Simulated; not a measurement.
# Fe2K2S4, r2SCAN: a self-consistent calculation at fixed positions

Program: an electronic-structure code (development build), plane waves with its own PAW datasets. The cell matches entry 1008340 of the Crystallography Open Database, at 1.013 times its volume per atom.

## Input

Lengths are in Å, energies in eV and positions fractional. Keys for the starting density, mixing and convergence are left out.

```yaml
crystal:
  lattice:
    - [3.52936802, 5.62499305, 0.0]
    - [3.52936802, -5.62499305, 0.0]
    - [2.14052052, 0.0, -4.97023201]
  atoms:
    - { symbol: Fe, position: [0.999, 0.001, 0.75] }
    - { symbol: Fe, position: [0.001, 0.999, 0.25] }
    - { symbol: K, position: [0.35, 0.65, 0.75] }
    - { symbol: K, position: [0.65, 0.35, 0.25] }
    - { symbol: S, position: [0.313, 0.083, 0.878] }
    - { symbol: S, position: [0.917, 0.687, 0.622] }
    - { symbol: S, position: [0.687, 0.917, 0.122] }
    - { symbol: S, position: [0.083, 0.313, 0.378] }
kpoints:
  mp_grid: { grid: [3, 3, 4], shift: [0.5, 0.5, 0.0] }
magnetization:
  spin_polarized: true
scf:
  occupations: { method: fermi_dirac, width: 0.0288 }
hamiltonian:
  pseudopotentials: { kind: paw }
  xc: r2scan
basis:
  ecutwfc: 500
```

## Result

- Free energy: -15688.1205 eV per cell, -1961.0151 eV per atom (its zero depends on the PAW datasets)
- Energy extrapolated to zero smearing: -15688.1205 eV per cell
- Valence electrons: 74
- k-points at the start of the run: 19 (the crystal's symmetry wasn't imposed)
- Spin: collinear
- Total spin moment of the cell: about 0.0 μB

Electrons near each atom are the smooth valence density's integral over a sphere (radii in Å: Fe 1.40, K 1.40, S 1.32). The spheres may overlap, only waves up to 11 Å⁻¹ are summed, and the values aren't ionic charges. The spin moments are the program's own, from other spheres that don't overlap.

| Atom | Electrons | Spin moment, μB |
|---|---|---|
| Fe 1 | 15.72 | 3.29 |
| Fe 2 | 15.72 | -3.29 |
| K 3 | 7.82 | 0.00 |
| K 4 | 7.82 | 0.00 |
| S 5 | 5.39 | 0.03 |
| S 6 | 5.39 | 0.03 |
| S 7 | 5.39 | -0.03 |
| S 8 | 5.39 | -0.03 |

Long-wave Fourier components of the smooth valence density, as its integral over the cell times exp(-iG·r), in electrons:

| h k l | d, Å | Re | Im |
|---|---|---|---|
| 1 -1 0 | 5.625 | 26.3 | 0.00 |
| 0 1 0 | 5.617 | 24.5 | 0.00 |
| 1 0 0 | 5.617 | 24.5 | 0.00 |
| 0 1 1 | 4.582 | -5.37 | 0.00 |
| 1 0 1 | 4.582 | 5.37 | 0.00 |
| 1 -1 1 | 3.725 | -1.69 | 0.00 |
| 1 -1 -1 | 3.725 | 1.69 | 0.00 |
| 1 -2 0 | 3.246 | 31.5 | 0.00 |
| 2 -1 0 | 3.246 | 31.5 | 0.00 |
| 1 1 0 | 3.241 | 24.9 | 0.00 |
| 0 1 -1 | 3.215 | 15.6 | 0.00 |
| 1 0 -1 | 3.215 | -15.6 | 0.00 |
| 1 -2 -1 | 3.004 | 1.28 | 0.00 |
| 2 -1 1 | 3.004 | -1.28 | 0.00 |

This state isn't known to be the ground state.
